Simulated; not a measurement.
# BH3, PBE: a self-consistent calculation at fixed positions

Program: an electronic-structure code (development build), plane waves with its own PAW datasets. The system is an isolated atom, molecule or cluster in a periodic box.

## Input

Lengths are in Å, energies in eV and positions fractional. Keys for the starting density, mixing and convergence are left out.

```yaml
crystal:
  lattice:
    - [10.160883, 0.0, 0.0]
    - [0.0, 10.419472, 0.0]
    - [0.0, 0.0, 9.032116]
  atoms:
    - { symbol: B, position: [0.479348166, 0.50645784, 0.486533607] }
    - { symbol: H, position: [0.584825345, 0.515746954, 0.532939874] }
    - { symbol: H, position: [0.415174655, 0.595129091, 0.470800036] }
    - { symbol: H, position: [0.436104961, 0.404870909, 0.467060126] }
kpoints:
  mp_grid: { grid: [1, 1, 1], shift: [0.0, 0.0, 0.0] }
magnetization:
  spin_polarized: false
scf:
  occupations: { method: cold, width: 0.1515 }
  lower_state_search: "off"
hamiltonian:
  pseudopotentials: { kind: paw }
  xc: pbe
basis:
  ecutwfc: 420
```

## Result

- Free energy: -202.4503 eV per cell, -50.6126 eV per atom (its zero depends on the PAW datasets)
- Energy extrapolated to zero smearing: -202.4503 eV per cell
- Valence electrons: 6
- k-points at the start of the run: 1
- Spin: not polarised

Electrons near each atom are the smooth valence density's integral over a sphere (radii in Å: B 1.15, H 0.66). The spheres may overlap, only waves up to 11 Å⁻¹ are summed, and the values aren't ionic charges.

| Atom | Electrons |
|---|---|
| B 1 | 3.27 |
| H 2 | 0.83 |
| H 3 | 0.84 |
| H 4 | 0.82 |

Long-wave Fourier components of the smooth valence density, as its integral over the cell times exp(-iG·r), in electrons:

| h k l | d, Å | Re | Im |
|---|---|---|---|
| 0 1 0 | 10.419 | -5.33 | 0.20 |
| 1 0 0 | 10.161 | -5.29 | -0.74 |
| 0 0 1 | 9.032 | -5.58 | -0.40 |
| 1 1 0 | 7.274 | 4.74 | 0.41 |
| 1 -1 0 | 7.274 | 4.68 | 0.70 |
| 0 1 1 | 6.825 | 4.94 | 0.12 |
| 0 1 -1 | 6.825 | 5.00 | -0.51 |
| 1 0 1 | 6.751 | 4.60 | 1.04 |
| 1 0 -1 | 6.751 | 5.27 | 0.33 |
| 1 1 1 | 5.665 | -4.10 | -0.67 |
| 1 1 -1 | 5.665 | -4.75 | -0.07 |
| 1 -1 1 | 5.665 | -4.11 | -0.92 |
| 1 -1 -1 | 5.665 | -4.63 | -0.39 |
| 0 2 0 | 5.210 | 3.69 | -0.34 |

This state isn't known to be the ground state.
